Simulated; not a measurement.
# Dy2O2Cl2, PBE0: a self-consistent calculation at fixed positions

Program: an electronic-structure code (development build), plane waves with its own PAW datasets. The cell is a known structure type with other elements put in, at an estimated volume. It was generated, and needn't be a real material.

## Input

Lengths are in Å, energies in eV and positions fractional. Keys for the starting density, mixing and convergence are left out.

```yaml
crystal:
  lattice:
    - [3.942324, 0.0, 0.0]
    - [0.0, 3.942324, 0.0]
    - [0.0, 0.0, 6.654266]
  atoms:
    - { symbol: Dy, position: [0.0, 0.5, 0.18], spin: 5.0 }
    - { symbol: Dy, position: [0.5, 0.0, 0.82], spin: -5.0 }
    - { symbol: O, position: [0.0, 0.0, 0.0] }
    - { symbol: O, position: [0.5, 0.5, 0.0] }
    - { symbol: Cl, position: [0.0, 0.5, 0.64] }
    - { symbol: Cl, position: [0.5, 0.0, 0.36] }
kpoints:
  mp_grid: { grid: [3, 3, 2], shift: [0, 0, 0] }
magnetization:
  spin_polarized: true
scf:
  occupations: { method: fermi_dirac }
hamiltonian:
  pseudopotentials: { kind: paw }
  xc: pbe0
total_charge: -1
basis:
  ecutwfc: 420
```

## Result

The hybrid ran on the mesh above. Its free energy and density were then corrected to a 5×5×3 mesh, by adding the change that a PBE run showed between the two meshes.

- Free energy: -24504.6385 eV per cell, -4084.1064 eV per atom (its zero depends on the PAW datasets)
- Valence electrons: 67
- k-points at the start of the run: 6
- Spin: collinear
- Total spin moment of the cell: about 0.0 μB

Electrons near each atom are the smooth valence density's integral over a sphere (radii in Å: Dy 1.40, O 0.95, Cl 1.28). The spheres may overlap, only waves up to 11 Å⁻¹ are summed, and the values aren't ionic charges. The spin moments are the program's own, from other spheres that don't overlap.

| Atom | Electrons | Spin moment, μB |
|---|---|---|
| Dy 1 | 17.98 | 4.52 |
| Dy 2 | 17.98 | -4.52 |
| O 3 | 5.79 | 0.00 |
| O 4 | 5.79 | 0.00 |
| Cl 5 | 6.35 | 0.01 |
| Cl 6 | 6.35 | -0.01 |

Long-wave Fourier components of the smooth valence density, as its integral over the cell times exp(-iG·r), in electrons:

| h k l | d, Å | Re | Im |
|---|---|---|---|
| 0 0 1 | 6.654 | 19.0 | 0.00 |
| 0 1 1 | 3.392 | 0.00 | 18.4 |
| 0 1 -1 | 3.392 | 0.00 | -18.4 |
| 1 0 1 | 3.392 | 0.00 | -18.4 |
| 1 0 -1 | 3.392 | 0.00 | 18.4 |
| 0 0 2 | 3.327 | -8.97 | 0.00 |
| 1 1 0 | 2.788 | -21.6 | 0.00 |
| 1 -1 0 | 2.788 | -21.6 | 0.00 |
| 1 1 1 | 2.571 | 2.21 | 0.00 |
| 1 1 -1 | 2.571 | 2.21 | 0.00 |
| 1 -1 1 | 2.571 | 2.21 | 0.00 |
| 1 -1 -1 | 2.571 | 2.21 | 0.00 |
| 0 1 2 | 2.543 | 0.00 | 22.4 |
| 0 1 -2 | 2.543 | 0.00 | -22.4 |

A later search on this cell and these settings reached a lower state, so the state above isn't the ground state. A hybrid can settle in a wrong state on a partly filled d or f shell, so these values are doubtful.
